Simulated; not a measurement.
# C2H4Cl2F2, HSE06: a self-consistent calculation at fixed positions

Program: an electronic-structure code (development build), plane waves with its own PAW datasets. The cell is strained, with displaced atoms. It was generated, and needn't be a real material.

## Input

Lengths are in Å, energies in eV and positions fractional. Keys for the starting density, mixing and convergence are left out.

```yaml
crystal:
  lattice:
    - [7.009779, 0.006751, -0.052991]
    - [0.004138, 4.054747, 0.000541]
    - [-1.661994, -0.000943, 4.57676]
  atoms:
    - { symbol: C, position: [0.199235, 0.864087, 0.346912] }
    - { symbol: C, position: [0.806629, 0.344592, 0.632838] }
    - { symbol: H, position: [0.153588, 0.63592, 0.302134] }
    - { symbol: H, position: [0.849037, 0.093994, 0.72132] }
    - { symbol: H, position: [0.261356, 0.899292, 0.560531] }
    - { symbol: H, position: [0.745645, 0.446783, 0.435608] }
    - { symbol: Cl, position: [0.355073, 0.998526, 0.168537] }
    - { symbol: Cl, position: [0.621574, 0.463015, 0.841955] }
    - { symbol: F, position: [0.014803, 0.059137, 0.250339] }
    - { symbol: F, position: [0.004194, 0.54281, 0.743343] }
kpoints:
  mp_grid: { grid: [2, 3, 3], shift: [0, 0, 0] }
magnetization:
  spin_polarized: false
scf:
  occupations: { method: fermi_dirac }
hamiltonian:
  pseudopotentials: { kind: paw }
  xc: hse06
basis:
  ecutwfc: 420
```

## Result

The hybrid ran on the mesh above. Its free energy and density were then corrected to a 3×5×4 mesh, by adding the change that a PBE run showed between the two meshes.

- Free energy: -4341.0120 eV per cell, -434.1012 eV per atom (its zero depends on the PAW datasets)
- Valence electrons: 40
- k-points at the start of the run: 10
- Spin: not polarised

Electrons near each atom are the smooth valence density's integral over a sphere (radii in Å: C 1.06, H 0.66, Cl 1.28, F 0.96). The spheres may overlap, only waves up to 11 Å⁻¹ are summed, and the values aren't ionic charges.

| Atom | Electrons |
|---|---|
| C 1 | 4.85 |
| C 2 | 4.21 |
| H 3 | 1.04 |
| H 4 | 0.84 |
| H 5 | 1.03 |
| H 6 | 1.00 |
| Cl 7 | 6.44 |
| Cl 8 | 6.20 |
| F 9 | 6.80 |
| F 10 | 6.72 |

Long-wave Fourier components of the smooth valence density, as its integral over the cell times exp(-iG·r), in electrons:

| h k l | d, Å | Re | Im |
|---|---|---|---|
| 1 0 0 | 6.571 | 8.44 | -1.48 |
| 1 0 -1 | 4.568 | 6.80 | 0.25 |
| 0 0 1 | 4.564 | -0.55 | -0.44 |
| 0 1 0 | 4.055 | 0.25 | -1.46 |
| 1 1 0 | 3.454 | 5.95 | -9.49 |
| 1 -1 0 | 3.448 | -5.50 | -9.53 |
| 2 0 0 | 3.285 | 4.83 | -1.35 |
| 2 0 -1 | 3.259 | 0.59 | -1.83 |
| 1 0 1 | 3.255 | -13.2 | -0.37 |
| 1 1 -1 | 3.034 | 1.96 | 6.04 |
| 0 1 1 | 3.032 | 0.74 | -17.4 |
| 0 1 -1 | 3.031 | -0.48 | 16.5 |
| 1 -1 -1 | 3.031 | 2.00 | 6.50 |
| 2 1 0 | 2.555 | 0.39 | 3.52 |

This state isn't known to be the ground state.
